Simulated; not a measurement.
# LiBa2IrHg6, a composed functional: a self-consistent calculation at fixed positions

Program: an electronic-structure code (development build), plane waves with its own PAW datasets. The cell is a known structure type with other elements put in, at an estimated volume. It was generated, and needn't be a real material.

## Input

Lengths are in Å, energies in eV and positions fractional. Keys for the starting density, mixing and convergence are left out.

```yaml
crystal:
  lattice:
    - [0.0, 4.9092356, 4.9092356]
    - [4.9092356, 0.0, 4.9092356]
    - [4.9092356, 4.9092356, 0.0]
  atoms:
    - { symbol: Li, position: [0.5, 0.5, 0.5] }
    - { symbol: Ba, position: [0.25, 0.25, 0.25] }
    - { symbol: Ba, position: [0.75, 0.75, 0.75] }
    - { symbol: Ir, position: [0.0, 0.0, 0.0] }
    - { symbol: Hg, position: [0.767, 0.233, 0.233] }
    - { symbol: Hg, position: [0.233, 0.767, 0.233] }
    - { symbol: Hg, position: [0.233, 0.767, 0.767] }
    - { symbol: Hg, position: [0.767, 0.233, 0.767] }
    - { symbol: Hg, position: [0.233, 0.233, 0.767] }
    - { symbol: Hg, position: [0.767, 0.767, 0.233] }
kpoints:
  mp_grid: { grid: [3, 3, 3], shift: [0.0, 0.0, 0.0] }
magnetization:
  spin_polarized: false
scf:
  occupations: { method: fermi_dirac }
  lower_state_search: "off"
hamiltonian:
  pseudopotentials: { kind: paw }
  xc:
    exchange: { pbe: { weight: 1.0, kappa: 1.07, mu: 0.2621 } }
    correlation: lda
basis:
  ecutwfc: 420
```

## Result

- Free energy: -108340.4286 eV per cell, -10834.0429 eV per atom (its zero depends on the PAW datasets)
- Energy extrapolated to zero smearing: -108340.3380 eV per cell
- Valence electrons: 160
- k-points at the start of the run: 4
- Spin: not polarised

Electrons near each atom are the smooth valence density's integral over a sphere (radii in Å: Li 1.40, Ba 1.40, Ir 1.40, Hg 1.40). The spheres may overlap, only waves up to 11 Å⁻¹ are summed, and the values aren't ionic charges.

| Atom | Electrons |
|---|---|
| Li 1 | 3.11 |
| Ba 2 | 7.43 |
| Ba 3 | 7.43 |
| Ir 4 | 17.52 |
| Hg 5 | 18.98 |
| Hg 6 | 18.98 |
| Hg 7 | 18.98 |
| Hg 8 | 18.98 |
| Hg 9 | 18.98 |
| Hg 10 | 18.98 |

Long-wave Fourier components of the smooth valence density, as its integral over the cell times exp(-iG·r), in electrons:

| h k l | d, Å | Re | Im |
|---|---|---|---|
| 0 1 0 | 5.669 | 23.0 | 0.00 |
| 1 0 0 | 5.669 | 23.0 | 0.00 |
| 1 1 1 | 5.669 | 23.0 | 0.00 |
| 0 0 1 | 5.669 | 23.0 | 0.00 |
| 0 1 1 | 4.909 | 37.7 | 0.00 |
| 1 0 1 | 4.909 | 37.7 | 0.00 |
| 1 1 0 | 4.909 | 37.7 | 0.00 |
| 1 2 1 | 3.471 | -4.50 | 0.00 |
| 2 1 1 | 3.471 | -4.50 | 0.00 |
| 0 1 -1 | 3.471 | -4.50 | 0.00 |
| 1 0 -1 | 3.471 | -4.50 | 0.00 |
| 1 1 2 | 3.471 | -4.50 | 0.00 |
| 1 -1 0 | 3.471 | -4.50 | 0.00 |
| 1 2 2 | 2.960 | 5.60 | 0.00 |

This state isn't known to be the ground state.
